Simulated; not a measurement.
# Ni2Cl4, ωPBEh: a self-consistent calculation at fixed positions

Program: an electronic-structure code (development build), plane waves with its own PAW datasets. The cell is a known structure type with other elements put in, at an estimated volume. It was generated, and needn't be a real material.

## Input

Lengths are in Å, energies in eV and positions fractional. Keys for the starting density, mixing and convergence are left out.

```yaml
crystal:
  lattice:
    - [5.90075594, 0.0, 0.0]
    - [0.0, 5.90075594, 0.0]
    - [0.0, 0.0, 3.80047206]
  atoms:
    - { symbol: Ni, position: [0.0, 0.0, 0.0], spin: 2.0 }
    - { symbol: Ni, position: [0.5, 0.5, 0.5], spin: 2.0 }
    - { symbol: Cl, position: [0.3057, 0.3057, 0.0] }
    - { symbol: Cl, position: [0.1943, 0.8057, 0.5] }
    - { symbol: Cl, position: [0.6943, 0.6943, 0.0] }
    - { symbol: Cl, position: [0.8057, 0.1943, 0.5] }
kpoints:
  mp_grid: { grid: [2, 2, 3], shift: [0, 0, 0] }
magnetization:
  spin_polarized: true
scf:
  occupations: { method: cold, width: 0.0807 }
  lower_state_search: full
hamiltonian:
  pseudopotentials: { kind: paw }
  xc: wpbeh
basis:
  ecutwfc: 420
```

## Result

The hybrid ran on the mesh above. Its free energy and density were then corrected to a 3×3×5 mesh, by adding the change that a PBE run showed between the two meshes.

- Free energy: -16006.2207 eV per cell, -2667.7035 eV per atom (its zero depends on the PAW datasets)
- Valence electrons: 64
- Spin: collinear
- Total spin moment of the cell: about 0.0 μB

Electrons near each atom are the smooth valence density's integral over a sphere (radii in Å: Ni 1.38, Cl 1.28). The spheres may overlap, only waves up to 11 Å⁻¹ are summed, and the values aren't ionic charges. The spin moments are the program's own, from other spheres that don't overlap.

| Atom | Electrons | Spin moment, μB |
|---|---|---|
| Ni 1 | 16.89 | -1.72 |
| Ni 2 | 16.89 | 1.72 |
| Cl 3 | 6.24 | 0.04 |
| Cl 4 | 6.24 | -0.04 |
| Cl 5 | 6.24 | 0.04 |
| Cl 6 | 6.24 | -0.04 |

Long-wave Fourier components of the smooth valence density, as its integral over the cell times exp(-iG·r), in electrons:

| h k l | d, Å | Re | Im |
|---|---|---|---|
| 1 1 0 | 4.173 | 32.3 | 0.00 |
| 1 -1 0 | 4.173 | 32.3 | 0.00 |
| 0 1 1 | 3.195 | 22.2 | 0.00 |
| 0 1 -1 | 3.195 | 22.2 | 0.00 |
| 1 0 1 | 3.195 | 22.2 | 0.00 |
| 1 0 -1 | 3.195 | 22.2 | 0.00 |
| 0 2 0 | 2.950 | 16.2 | 0.00 |
| 2 0 0 | 2.950 | 16.2 | 0.00 |
| 1 1 1 | 2.810 | -11.2 | 0.00 |
| 1 1 -1 | 2.810 | -11.2 | 0.00 |
| 1 -1 1 | 2.810 | 11.2 | 0.00 |
| 1 -1 -1 | 2.810 | 11.2 | 0.00 |
| 1 2 0 | 2.639 | 6.94 | 0.00 |
| 1 -2 0 | 2.639 | -6.94 | 0.00 |

This state isn't known to be the ground state.
